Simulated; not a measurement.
# Sr4Zn2N4, PBE: a self-consistent calculation at fixed positions

Program: an electronic-structure code (development build), plane waves with its own PAW datasets. The cell is strained, with displaced atoms. It was generated, and needn't be a real material.

## Input

Lengths are in Å, energies in eV and positions fractional. Keys for the starting density, mixing and convergence are left out.

```yaml
crystal:
  lattice:
    - [-2.051909, 1.982742, 6.54443]
    - [3.986282, 0.005409, -0.036658]
    - [0.010817, 7.831107, 0.033001]
  atoms:
    - { symbol: Sr, position: [0.694336, 0.355952, 0.335937] }
    - { symbol: Sr, position: [0.663125, 0.355768, 0.82104] }
    - { symbol: Sr, position: [0.349257, 0.672286, 0.145392] }
    - { symbol: Sr, position: [0.319952, 0.595191, 0.677004] }
    - { symbol: Zn, position: [0.014661, 0.004241, 0.991427] }
    - { symbol: Zn, position: [0.976475, 0.023772, 0.500271] }
    - { symbol: "N", position: [0.307697, 0.134757, 0.912674] }
    - { symbol: "N", position: [0.296338, 0.196513, 0.412132] }
    - { symbol: "N", position: [0.68281, 0.83308, 0.576982] }
    - { symbol: "N", position: [0.692284, 0.827425, 0.081361] }
kpoints:
  mp_grid: { grid: [3, 5, 3], shift: [0.5, 0.5, 0.0] }
magnetization:
  spin_polarized: false
scf:
  occupations: { method: fermi_dirac }
  lower_state_search: "off"
hamiltonian:
  pseudopotentials: { kind: paw }
  xc: pbe
basis:
  ecutwfc: 420
```

## Result

- Free energy: -22354.9837 eV per cell, -2235.4984 eV per atom (its zero depends on the PAW datasets)
- Energy extrapolated to zero smearing: -22354.9804 eV per cell
- Valence electrons: 84
- k-points at the start of the run: 23
- Spin: not polarised

Electrons near each atom are the smooth valence density's integral over a sphere (radii in Å: Sr 1.40, Zn 1.40, N 1.02). The spheres may overlap, only waves up to 11 Å⁻¹ are summed, and the values aren't ionic charges.

| Atom | Electrons |
|---|---|
| Sr 1 | 8.08 |
| Sr 2 | 8.17 |
| Sr 3 | 8.19 |
| Sr 4 | 8.17 |
| Zn 5 | 11.44 |
| Zn 6 | 11.46 |
| N 7 | 4.76 |
| N 8 | 4.58 |
| N 9 | 4.74 |
| N 10 | 4.65 |

Long-wave Fourier components of the smooth valence density, as the integral over the cell of the density times exp(-iG·r), in electrons:

| h k l | d, Å | Re | Im |
|---|---|---|---|
| 0 0 1 | 7.482 | 0.64 | 1.74 |
| 1 0 0 | 6.517 | -0.52 | 0.96 |
| 1 0 1 | 5.842 | 0.03 | -4.39 |
| 1 0 -1 | 4.323 | -2.86 | -3.26 |
| 1 -1 0 | 3.832 | 20.2 | 3.15 |
| 0 1 0 | 3.792 | 11.9 | -2.11 |
| 1 0 2 | 3.759 | 16.8 | 2.27 |
| 0 0 2 | 3.741 | 15.4 | 0.79 |
| 1 -1 1 | 3.525 | -0.71 | -2.28 |
| 0 1 1 | 3.518 | 2.82 | 2.71 |
| 2 0 1 | 3.374 | 3.30 | -2.01 |
| 1 -1 -1 | 3.306 | -1.25 | -5.09 |
| 0 1 -1 | 3.261 | 0.77 | 4.32 |
| 2 0 0 | 3.258 | -6.00 | 1.12 |

This state isn't known to be the ground state.
